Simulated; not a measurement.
# Pt3Y, PBE: a self-consistent calculation at fixed positions

Program: an electronic-structure code (development build), plane waves with its own PAW datasets. The cell is strained, with displaced atoms. It was generated, and needn't be a real material.

## Input

Lengths are in Å, energies in eV and positions fractional. Keys for the starting density, mixing and convergence are left out.

```yaml
crystal:
  lattice:
    - [3.98427, 0.001326, 0.003669]
    - [0.001326, 3.983338, -0.000588]
    - [0.003669, -0.000588, 3.984461]
  atoms:
    - { symbol: Pt, position: [0.005098, 0.50744, 0.513638] }
    - { symbol: Pt, position: [0.510901, 0.997495, 0.504753] }
    - { symbol: Pt, position: [0.521389, 0.508147, 0.025155] }
    - { symbol: "Y", position: [0.019049, 0.997545, 0.028059] }
kpoints:
  mp_grid: { grid: [5, 5, 5], shift: [0.0, 0.5, 0.0] }
magnetization:
  spin_polarized: false
scf:
  occupations: { method: fermi_dirac }
  lower_state_search: "off"
hamiltonian:
  pseudopotentials: { kind: paw }
  xc: pbe
basis:
  ecutwfc: 420
```

## Result

- Free energy: -41421.1751 eV per cell, -10355.2938 eV per atom (its zero depends on the PAW datasets)
- Energy extrapolated to zero smearing: -41421.1378 eV per cell
- Valence electrons: 65
- k-points at the start of the run: 63
- Spin: not polarised

Electrons near each atom are the smooth valence density's integral over a sphere (radii in Å: Pt 1.40, Y 1.40). The spheres may overlap, only waves up to 11 Å⁻¹ are summed, and the values aren't ionic charges.

| Atom | Electrons |
|---|---|
| Pt 1 | 17.19 |
| Pt 2 | 17.19 |
| Pt 3 | 17.19 |
| Y 4 | 9.38 |

Long-wave Fourier components of the smooth valence density, as its integral over the cell times exp(-iG·r), in electrons:

| h k l | d, Å | Re | Im |
|---|---|---|---|
| 0 0 1 | 3.985 | -6.59 | -1.80 |
| 1 0 0 | 3.984 | -6.27 | 1.44 |
| 0 1 0 | 3.983 | -6.33 | 1.63 |
| 1 0 1 | 2.820 | -5.08 | 1.71 |
| 1 1 0 | 2.818 | -5.47 | -1.05 |
| 0 1 -1 | 2.817 | -5.34 | -0.20 |
| 0 1 1 | 2.817 | -5.24 | 0.12 |
| 1 -1 0 | 2.816 | -5.36 | -0.81 |
| 1 0 -1 | 2.815 | -5.32 | -0.89 |
| 1 1 1 | 2.302 | 26.8 | -5.64 |
| 1 -1 1 | 2.301 | 27.0 | -4.47 |
| 1 1 -1 | 2.300 | 27.4 | -0.09 |
| 1 -1 -1 | 2.298 | 27.3 | 1.10 |
| 0 0 2 | 1.992 | 21.2 | -4.38 |

This state isn't known to be the ground state.
